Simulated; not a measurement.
# DyV2O8K3, PBE: a self-consistent calculation at fixed positions

Program: an electronic-structure code (development build), plane waves with its own PAW datasets. The cell is strained, with displaced atoms. It was generated, and needn't be a real material.

## Input

Lengths are in Å, energies in eV and positions fractional. Keys for the starting density, mixing and convergence are left out.

```yaml
crystal:
  lattice:
    - [5.96195717, -0.00675262, -0.01146963]
    - [-2.98682653, 5.14680898, 0.09795165]
    - [-0.01477956, 0.13721182, 7.63914929]
  atoms:
    - { symbol: Dy, position: [0.00638851, 0.00449099, 0.49976191] }
    - { symbol: V, position: [0.66814713, 0.33639479, 0.74904813] }
    - { symbol: V, position: [0.32483892, 0.6688207, 0.25666968] }
    - { symbol: O, position: [0.66953965, 0.33001364, 0.96064086] }
    - { symbol: O, position: [0.33700397, 0.67387998, 0.04591855] }
    - { symbol: O, position: [0.34742586, 0.16979713, 0.67734252] }
    - { symbol: O, position: [0.82179, 0.16914743, 0.67919316] }
    - { symbol: O, position: [0.81640967, 0.64445768, 0.67374487] }
    - { symbol: O, position: [0.17861341, 0.34931653, 0.32353196] }
    - { symbol: O, position: [0.16896178, 0.82216944, 0.32935235] }
    - { symbol: O, position: [0.64712503, 0.83017522, 0.32604198] }
    - { symbol: K, position: [0.67494429, 0.34490543, 0.2923413] }
    - { symbol: K, position: [0.33262829, 0.6608756, 0.70927368] }
    - { symbol: K, position: [0.00161875, 0.00412268, 0.99483107] }
kpoints:
  mp_grid: { grid: [4, 4, 3], shift: [0.0, 0.0, 0.0] }
magnetization:
  spin_polarized: false
scf:
  occupations: { method: tetrahedron }
  lower_state_search: "off"
hamiltonian:
  pseudopotentials: { kind: paw }
  xc: pbe
basis:
  ecutwfc: 420
```

## Result

- Free energy: -25593.8280 eV per cell, -1828.1306 eV per atom (its zero depends on the PAW datasets)
- Valence electrons: 121
- k-points at the start of the run: 26
- Spin: not polarised

Electrons near each atom are the smooth valence density's integral over a sphere (radii in Å: Dy 1.40, V 1.40, O 0.95, K 1.40). The spheres may overlap, only waves up to 11 Å⁻¹ are summed, and the values aren't ionic charges.

| Atom | Electrons |
|---|---|
| Dy 1 | 18.02 |
| V 2 | 15.16 |
| V 3 | 15.21 |
| O 4 | 5.75 |
| O 5 | 5.75 |
| O 6 | 5.72 |
| O 7 | 5.70 |
| O 8 | 5.78 |
| O 9 | 5.76 |
| O 10 | 5.76 |
| O 11 | 5.70 |
| K 12 | 7.85 |
| K 13 | 7.85 |
| K 14 | 7.79 |

Long-wave Fourier components of the smooth valence density, as its integral over the cell times exp(-iG·r), in electrons:

| h k l | d, Å | Re | Im |
|---|---|---|---|
| 0 0 1 | 7.635 | -19.5 | 0.18 |
| 1 -1 0 | 5.162 | 3.33 | -0.35 |
| 1 0 0 | 5.153 | 4.32 | -0.55 |
| 0 1 0 | 5.141 | 3.68 | -0.27 |
| 0 1 1 | 4.337 | 5.10 | -0.04 |
| 1 -1 -1 | 4.320 | -31.6 | -0.81 |
| 1 0 1 | 4.301 | -32.0 | 0.41 |
| 1 0 -1 | 4.242 | 4.60 | 1.49 |
| 1 -1 1 | 4.235 | 3.52 | 1.18 |
| 0 1 -1 | 4.195 | -31.5 | -0.75 |
| 0 0 2 | 3.818 | -18.1 | 1.21 |
| 0 1 2 | 3.119 | 26.5 | -0.03 |
| 1 -1 -2 | 3.101 | 24.4 | -0.10 |
| 1 0 2 | 3.089 | 24.1 | 0.26 |

This state isn't known to be the ground state.
